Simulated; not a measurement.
# PbSr3O, PBE: a self-consistent calculation at fixed positions

Program: an electronic-structure code (development build), plane waves with its own PAW datasets. The cell is strained, with displaced atoms. It was generated, and needn't be a real material.

## Input

Lengths are in Å, energies in eV and positions fractional. Keys for the starting density, mixing and convergence are left out.

```yaml
crystal:
  lattice:
    - [5.099774, 0.040243, -0.062196]
    - [0.040243, 5.192275, -0.016578]
    - [-0.062196, -0.016578, 5.140738]
  atoms:
    - { symbol: Pb, position: [0.481698, 0.501691, 0.487748] }
    - { symbol: Sr, position: [0.503688, 0.992451, 0.992804] }
    - { symbol: Sr, position: [0.021351, 0.505732, 0.990084] }
    - { symbol: Sr, position: [0.997372, 0.988903, 0.529275] }
    - { symbol: O, position: [0.984468, 0.981151, 0.005646] }
kpoints:
  mp_grid: { grid: [4, 4, 4], shift: [0.5, 0.0, 0.5] }
magnetization:
  spin_polarized: false
scf:
  occupations: { method: fermi_dirac, width: 0.0126 }
  lower_state_search: "off"
hamiltonian:
  pseudopotentials: { kind: paw }
  xc: pbe
basis:
  ecutwfc: 420
```

## Result

- Free energy: -23111.0940 eV per cell, -4622.2188 eV per atom (its zero depends on the PAW datasets)
- Energy extrapolated to zero smearing: -23111.0940 eV per cell
- Valence electrons: 50
- k-points at the start of the run: 32
- Spin: not polarised

Electrons near each atom are the smooth valence density's integral over a sphere (radii in Å: Pb 1.40, Sr 1.40, O 0.95). The spheres may overlap, only waves up to 11 Å⁻¹ are summed, and the values aren't ionic charges.

| Atom | Electrons |
|---|---|
| Pb 1 | 12.15 |
| Sr 2 | 8.10 |
| Sr 3 | 8.09 |
| Sr 4 | 8.10 |
| O 5 | 5.63 |

Long-wave Fourier components of the smooth valence density, as the integral over the cell of the density times exp(-iG·r), in electrons:

| h k l | d, Å | Re | Im |
|---|---|---|---|
| 0 1 0 | 5.192 | 1.49 | 1.91 |
| 0 0 1 | 5.139 | 1.71 | 1.05 |
| 1 0 0 | 5.098 | 1.56 | -1.42 |
| 1 1 0 | 3.666 | 8.39 | 3.36 |
| 1 0 -1 | 3.664 | 8.44 | -0.81 |
| 0 1 -1 | 3.664 | 8.61 | -0.86 |
| 0 1 1 | 3.641 | 8.43 | 2.05 |
| 1 -1 0 | 3.610 | 8.36 | 1.66 |
| 1 0 1 | 3.576 | 8.21 | 2.42 |
| 1 1 -1 | 3.016 | -16.7 | 0.87 |
| 1 -1 -1 | 2.972 | -16.4 | 0.36 |
| 1 1 1 | 2.954 | -16.3 | 0.13 |
| 1 -1 1 | 2.936 | -16.0 | -0.39 |
| 0 2 0 | 2.596 | 21.7 | 1.47 |

This state isn't known to be the ground state.
